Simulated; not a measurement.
# Rb2NCl6, revPBE: a self-consistent calculation at fixed positions

Program: an electronic-structure code (development build), plane waves with its own PAW datasets. The cell is a known structure type with other elements put in, at an estimated volume. It was generated, and needn't be a real material.

## Input

Lengths are in Å, energies in eV and positions fractional. Keys for the starting density, mixing and convergence are left out.

```yaml
crystal:
  lattice:
    - [0.0, 4.943967, 4.943967]
    - [4.943967, 0.0, 4.943967]
    - [4.943967, 4.943967, 0.0]
  atoms:
    - { symbol: Rb, position: [0.25, 0.25, 0.25] }
    - { symbol: Rb, position: [0.75, 0.75, 0.75] }
    - { symbol: "N", position: [0.0, 0.0, 0.0] }
    - { symbol: Cl, position: [0.76, 0.24, 0.24] }
    - { symbol: Cl, position: [0.24, 0.76, 0.24] }
    - { symbol: Cl, position: [0.24, 0.76, 0.76] }
    - { symbol: Cl, position: [0.76, 0.24, 0.76] }
    - { symbol: Cl, position: [0.24, 0.24, 0.76] }
    - { symbol: Cl, position: [0.76, 0.76, 0.24] }
kpoints:
  mp_grid: { grid: [3, 3, 3], shift: [0.0, 0.0, 0.0] }
magnetization:
  spin_polarized: false
scf:
  occupations: { method: methfessel_paxton, width: 0.0158 }
  lower_state_search: "off"
hamiltonian:
  pseudopotentials: { kind: paw }
  xc: revpbe
total_charge: 1
basis:
  ecutwfc: 420
```

## Result

- Free energy: -13426.6964 eV per cell, -1491.8552 eV per atom (its zero depends on the PAW datasets)
- Energy extrapolated to zero smearing: -13426.6956 eV per cell
- Valence electrons: 64
- k-points at the start of the run: 4
- Spin: not polarised

Electrons near each atom are the smooth valence density's integral over a sphere (radii in Å: Rb 1.40, N 1.02, Cl 1.28). The spheres may overlap, only waves up to 11 Å⁻¹ are summed, and the values aren't ionic charges.

| Atom | Electrons |
|---|---|
| Rb 1 | 7.44 |
| Rb 2 | 7.44 |
| N 3 | 4.04 |
| Cl 4 | 5.95 |
| Cl 5 | 5.95 |
| Cl 6 | 5.95 |
| Cl 7 | 5.95 |
| Cl 8 | 5.95 |
| Cl 9 | 5.95 |

Long-wave Fourier components of the smooth valence density, as its integral over the cell times exp(-iG·r), in electrons:

| h k l | d, Å | Re | Im |
|---|---|---|---|
| 0 1 0 | 5.709 | 6.48 | 0.00 |
| 1 0 0 | 5.709 | 6.48 | 0.00 |
| 1 1 1 | 5.709 | 6.48 | 0.00 |
| 0 0 1 | 5.709 | 6.48 | 0.00 |
| 0 1 1 | 4.944 | 2.00 | 0.00 |
| 1 0 1 | 4.944 | 2.00 | 0.00 |
| 1 1 0 | 4.944 | 2.00 | 0.00 |
| 0 1 -1 | 3.496 | 5.11 | 0.00 |
| 1 0 -1 | 3.496 | 5.11 | 0.00 |
| 1 2 1 | 3.496 | 5.11 | 0.00 |
| 1 -1 0 | 3.496 | 5.11 | 0.00 |
| 2 1 1 | 3.496 | 5.11 | 0.00 |
| 1 1 2 | 3.496 | 5.11 | 0.00 |
| 0 2 1 | 2.981 | 2.61 | 0.00 |

This state isn't known to be the ground state.
